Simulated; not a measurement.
# KBr, r2SCAN with spin-orbit coupling: a self-consistent calculation at fixed positions

Program: an electronic-structure code (development build), plane waves with its own PAW datasets. The cell is a known structure type with other elements put in, then strained and with its atoms displaced. It was generated, and needn't be a real material.

## Input

Lengths are in Å, energies in eV and positions fractional. Keys for the starting density, mixing and convergence are left out.

```yaml
crystal:
  lattice:
    - [4.11335, 0.033384, 0.005966]
    - [0.033384, 4.109418, 0.003327]
    - [0.005966, 0.003327, 4.164438]
  atoms:
    - { symbol: K, position: [0.981646, 0.986745, 0.006804] }
    - { symbol: Br, position: [0.455594, 0.456055, 0.51389] }
kpoints:
  mp_grid: { grid: [5, 5, 4], shift: [0.0, 0.5, 0.5] }
magnetization:
  noncollinear: true
  spin_orbit: true
scf:
  occupations: { method: gaussian, width: 0.0666 }
hamiltonian:
  pseudopotentials: { kind: paw_fr }
  xc: r2scan
basis:
  ecutwfc: 500
```

## Result

- Free energy: -4335.2260 eV per cell, -2167.6130 eV per atom (its zero depends on the PAW datasets)
- Energy extrapolated to zero smearing: -4335.2260 eV per cell
- Valence electrons: 16
- k-points at the start of the run: 50
- Spin: spinor wavefunctions, with every site's spin moment under 0.01 μB

Electrons near each atom are the smooth valence density's integral over a sphere (radii in Å: K 1.40, Br 1.40). The spheres may overlap, only waves up to 11 Å⁻¹ are summed, and the values aren't ionic charges.

| Atom | Electrons |
|---|---|
| K 1 | 7.79 |
| Br 2 | 6.10 |

Long-wave Fourier components of the smooth valence density, as its integral over the cell times exp(-iG·r), in electrons:

| h k l | d, Å | Re | Im |
|---|---|---|---|
| 0 0 1 | 4.164 | 1.75 | 0.13 |
| 1 0 0 | 4.113 | 1.89 | -0.53 |
| 0 1 0 | 4.109 | 1.91 | -0.72 |
| 1 1 0 | 2.931 | 7.19 | 2.43 |
| 1 0 1 | 2.930 | 7.63 | 0.88 |
| 0 1 1 | 2.927 | 7.63 | 0.72 |
| 0 1 -1 | 2.923 | 7.45 | 1.60 |
| 1 0 -1 | 2.922 | 7.42 | 1.76 |
| 1 -1 0 | 2.884 | 7.53 | 0.16 |
| 1 1 1 | 2.400 | 2.50 | -0.10 |
| 1 1 -1 | 2.393 | 2.58 | 0.00 |
| 1 -1 1 | 2.372 | 2.38 | 0.09 |
| 1 -1 -1 | 2.370 | 2.37 | 0.15 |
| 0 0 2 | 2.082 | 4.04 | -0.43 |

This state isn't known to be the ground state.
